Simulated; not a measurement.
# Cd2Cr4S8, a composed functional: a self-consistent calculation at fixed positions

Program: an electronic-structure code (development build), plane waves with its own PAW datasets. The cell is a known structure type with other elements put in, at an estimated volume. It was generated, and needn't be a real material.

## Input

Lengths are in Å, energies in eV and positions fractional. Keys for the starting density, mixing and convergence are left out.

```yaml
crystal:
  lattice:
    - [0.0, 5.109293, 5.109293]
    - [5.109293, 0.0, 5.109293]
    - [5.109293, 5.109293, 0.0]
  atoms:
    - { symbol: Cd, position: [0.0, 0.0, 0.0] }
    - { symbol: Cd, position: [0.25, 0.25, 0.25] }
    - { symbol: Cr, position: [0.625, 0.625, 0.625] }
    - { symbol: Cr, position: [0.125, 0.625, 0.625] }
    - { symbol: Cr, position: [0.625, 0.625, 0.125] }
    - { symbol: Cr, position: [0.625, 0.125, 0.625] }
    - { symbol: S, position: [0.3842, 0.3842, 0.3842] }
    - { symbol: S, position: [0.4026, 0.8658, 0.8658] }
    - { symbol: S, position: [0.3842, 0.3842, 0.8474] }
    - { symbol: S, position: [0.8658, 0.4026, 0.8658] }
    - { symbol: S, position: [0.8474, 0.3842, 0.3842] }
    - { symbol: S, position: [0.8658, 0.8658, 0.8658] }
    - { symbol: S, position: [0.3842, 0.8474, 0.3842] }
    - { symbol: S, position: [0.8658, 0.8658, 0.4026] }
kpoints:
  mp_grid: { grid: [3, 3, 3], shift: [0.0, 0.0, 0.0] }
magnetization:
  spin_polarized: false
scf:
  occupations: { method: fermi_dirac }
  lower_state_search: "off"
hamiltonian:
  pseudopotentials: { kind: paw }
  xc: { exchange: { b88: 0.72, slater: 0.28 }, correlation: pbesol }
basis:
  ecutwfc: 420
```

## Result

- Free energy: -37054.8794 eV per cell, -2646.7771 eV per atom (its zero depends on the PAW datasets)
- Energy extrapolated to zero smearing: -37054.4235 eV per cell
- Valence electrons: 144
- k-points at the start of the run: 4
- Spin: not polarised

Electrons near each atom are the smooth valence density's integral over a sphere (radii in Å: Cd 1.40, Cr 1.40, S 1.32). The spheres may overlap, only waves up to 11 Å⁻¹ are summed, and the values aren't ionic charges.

| Atom | Electrons |
|---|---|
| Cd 1 | 19.07 |
| Cd 2 | 19.07 |
| Cr 3 | 13.26 |
| Cr 4 | 13.26 |
| Cr 5 | 13.26 |
| Cr 6 | 13.26 |
| S 7 | 5.39 |
| S 8 | 5.39 |
| S 9 | 5.39 |
| S 10 | 5.39 |
| S 11 | 5.39 |
| S 12 | 5.39 |
| S 13 | 5.39 |
| S 14 | 5.39 |

Long-wave Fourier components of the smooth valence density, as its integral over the cell times exp(-iG·r), in electrons:

| h k l | d, Å | Re | Im |
|---|---|---|---|
| 0 0 1 | 5.900 | -2.14 | 2.14 |
| 0 1 0 | 5.900 | -2.14 | 2.14 |
| 1 0 0 | 5.900 | -2.14 | 2.14 |
| 1 1 1 | 5.900 | -2.14 | -2.14 |
| 0 1 -1 | 3.613 | 30.1 | 0.00 |
| 1 0 -1 | 3.613 | 30.1 | 0.00 |
| 1 1 2 | 3.613 | 30.1 | 0.00 |
| 1 2 1 | 3.613 | 30.1 | 0.00 |
| 1 -1 0 | 3.613 | 30.1 | 0.00 |
| 2 1 1 | 3.613 | 30.1 | 0.00 |
| 0 1 2 | 3.081 | 26.6 | 26.6 |
| 0 2 1 | 3.081 | 26.6 | 26.6 |
| 1 0 2 | 3.081 | 26.6 | 26.6 |
| 1 1 -1 | 3.081 | 26.6 | -26.6 |

This state isn't known to be the ground state.
